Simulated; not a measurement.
# O7Sc2Si2, a composed functional: a self-consistent calculation at fixed positions

Program: an electronic-structure code (development build), plane waves with its own PAW datasets. The cell is a slab in vacuum. It was generated, and needn't be a real material.

## Input

Lengths are in Å, energies in eV and positions fractional. Keys for the starting density, mixing and convergence are left out.

```yaml
crystal:
  lattice:
    - [4.703969, 0.0, 0.0]
    - [0.828188, 5.373558, 0.0]
    - [0.0, 0.0, 21.31728246]
  atoms:
    - { symbol: O, position: [0.975598, 0.12827, 0.6012625] }
    - { symbol: O, position: [0.322512, 0.778529, 0.49114268] }
    - { symbol: O, position: [0.34761, 0.429237, 0.56375474] }
    - { symbol: O, position: [0.819903, 0.022707, 0.44104] }
    - { symbol: O, position: [0.688028, 0.751846, 0.57963444] }
    - { symbol: O, position: [0.304727, 0.340439, 0.4396305] }
    - { symbol: O, position: [0.793057, 0.493283, 0.48103416] }
    - { symbol: Sc, position: [0.100779, 0.130654, 0.51322053] }
    - { symbol: Sc, position: [0.017816, 0.684686, 0.41867903] }
    - { symbol: Si, position: [0.577514, 0.211326, 0.3987375] }
    - { symbol: Si, position: [0.564325, 0.618687, 0.52224072] }
kpoints:
  mp_grid: { grid: [4, 4, 1], shift: [0.5, 0.0, 0.0] }
magnetization:
  spin_polarized: false
scf:
  occupations: { method: fermi_dirac }
  lower_state_search: "off"
hamiltonian:
  pseudopotentials: { kind: paw }
  xc: { exchange: rpbe, correlation: lyp }
efield:
  axis: 3
  dipole_correction: true
  amplitude: 0.16
basis:
  ecutwfc: 420
```

## Result

- Free energy: -9553.1856 eV per cell, -868.4714 eV per atom (its zero depends on the PAW datasets)
- Energy extrapolated to zero smearing: -9553.0518 eV per cell
- Valence electrons: 72
- k-points at the start of the run: 8
- Spin: not polarised

Electrons near each atom are the smooth valence density's integral over a sphere (radii in Å: O 0.95, Sc 1.40, Si 1.40). The spheres may overlap, only waves up to 11 Å⁻¹ are summed, and the values aren't ionic charges.

| Atom | Electrons |
|---|---|
| O 1 | 5.28 |
| O 2 | 5.98 |
| O 3 | 5.51 |
| O 4 | 5.86 |
| O 5 | 5.59 |
| O 6 | 5.85 |
| O 7 | 5.98 |
| Sc 8 | 9.81 |
| Sc 9 | 9.72 |
| Si 10 | 4.84 |
| Si 11 | 8.51 |

Long-wave Fourier components of the smooth valence density, as the integral over the cell of the density times exp(-iG·r), in electrons:

| h k l | d, Å | Re | Im |
|---|---|---|---|
| 0 0 1 | 21.317 | -65.6 | -2.64 |
| 0 0 2 | 10.659 | 49.0 | 4.54 |
| 0 0 3 | 7.106 | -27.8 | -5.64 |
| 0 1 0 | 5.374 | -1.94 | -0.43 |
| 0 0 4 | 5.329 | 8.37 | 6.34 |
| 0 1 1 | 5.211 | 3.47 | 1.77 |
| 0 1 -1 | 5.211 | 0.72 | -1.42 |
| 0 1 2 | 4.798 | -4.75 | -2.13 |
| 0 1 -2 | 4.798 | 0.05 | 2.70 |
| 1 0 0 | 4.649 | 10.4 | -2.31 |
| 1 0 1 | 4.542 | -9.62 | 1.20 |
| 1 0 -1 | 4.542 | -8.86 | 4.54 |
| 0 1 3 | 4.286 | 4.93 | 1.76 |
| 0 1 -3 | 4.286 | -0.51 | -2.39 |

This state isn't known to be the ground state.
